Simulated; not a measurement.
# Br6Sc2, revPBE +U: a self-consistent calculation at fixed positions

Program: an electronic-structure code (development build), plane waves with its own PAW datasets. The cell is a known structure type with other elements put in, at an estimated volume. It was generated, and needn't be a real material.

## Input

Lengths are in Å, energies in eV and positions fractional. Keys for the starting density, mixing and convergence are left out.

```yaml
crystal:
  lattice:
    - [6.649115, 0.0, 0.0]
    - [-3.324557, 5.758309, 0.0]
    - [-3.324557, 1.919436, 6.339331]
  atoms:
    - { symbol: Br, position: [0.7233, 0.9217, 0.2355] }
    - { symbol: Br, position: [0.0783, 0.5661, 0.2355] }
    - { symbol: Br, position: [0.4339, 0.2767, 0.2355] }
    - { symbol: Br, position: [0.2767, 0.0783, 0.7645] }
    - { symbol: Br, position: [0.9217, 0.4339, 0.7645] }
    - { symbol: Br, position: [0.5661, 0.7233, 0.7645] }
    - { symbol: Sc, position: [0.33339, 0.66661, 0.00017] }
    - { symbol: Sc, position: [0.66661, 0.33339, 0.99983] }
kpoints:
  mp_grid: { grid: [3, 3, 3], shift: [0.0, 0.0, 0.0] }
magnetization:
  spin_polarized: false
scf:
  occupations: { method: gaussian, width: 0.0823 }
  lower_state_search: "off"
hamiltonian:
  pseudopotentials: { kind: paw }
  xc: revpbe
  hubbard:
    projectors: all-electron-ortho-atomic
    sites: [{ species: Br, l: p, u_eff: 2.7 }]
basis:
  ecutwfc: 420
```

## Result

- Free energy: -21013.1484 eV per cell, -2626.6436 eV per atom (its zero depends on the PAW datasets)
- Energy extrapolated to zero smearing: -21013.1484 eV per cell
- Valence electrons: 64
- k-points at the start of the run: 6
- Spin: not polarised

Electrons near each atom are the smooth valence density's integral over a sphere (radii in Å: Br 1.40, Sc 1.40). The spheres may overlap, only waves up to 11 Å⁻¹ are summed, and the values aren't ionic charges.

| Atom | Electrons |
|---|---|
| Br 1 | 6.19 |
| Br 2 | 6.19 |
| Br 3 | 6.19 |
| Br 4 | 6.19 |
| Br 5 | 6.19 |
| Br 6 | 6.19 |
| Sc 7 | 9.48 |
| Sc 8 | 9.48 |

Eigenvalues of the Hubbard occupation matrices (for one spin):

- Br 1 4p: 0.88 0.89 0.94
- Br 2 4p: 0.88 0.89 0.94
- Br 3 4p: 0.88 0.89 0.94
- Br 4 4p: 0.88 0.89 0.94
- Br 5 4p: 0.88 0.89 0.94
- Br 6 4p: 0.88 0.89 0.94

Long-wave Fourier components of the smooth valence density, as its integral over the cell times exp(-iG·r), in electrons:

| h k l | d, Å | Re | Im |
|---|---|---|---|
| 0 0 1 | 6.339 | 21.6 | 0.00 |
| 0 1 0 | 5.511 | -10.9 | 0.00 |
| 1 0 0 | 5.511 | -10.9 | 0.00 |
| 1 -1 -1 | 5.511 | -10.9 | 0.00 |
| 0 1 1 | 4.926 | -9.63 | 0.00 |
| 1 0 -1 | 4.926 | -9.63 | 0.00 |
| 1 -1 0 | 4.926 | -9.63 | 0.00 |
| 0 1 -1 | 3.666 | -6.44 | 0.00 |
| 1 -1 -2 | 3.666 | -6.44 | 0.00 |
| 1 0 1 | 3.666 | -6.44 | 0.00 |
| 1 1 0 | 3.325 | 3.31 | 0.00 |
| 1 -2 -1 | 3.325 | 3.31 | 0.00 |
| 2 -1 -1 | 3.325 | 3.31 | 0.00 |
| 0 1 2 | 3.174 | -5.31 | 0.00 |

This state isn't known to be the ground state.
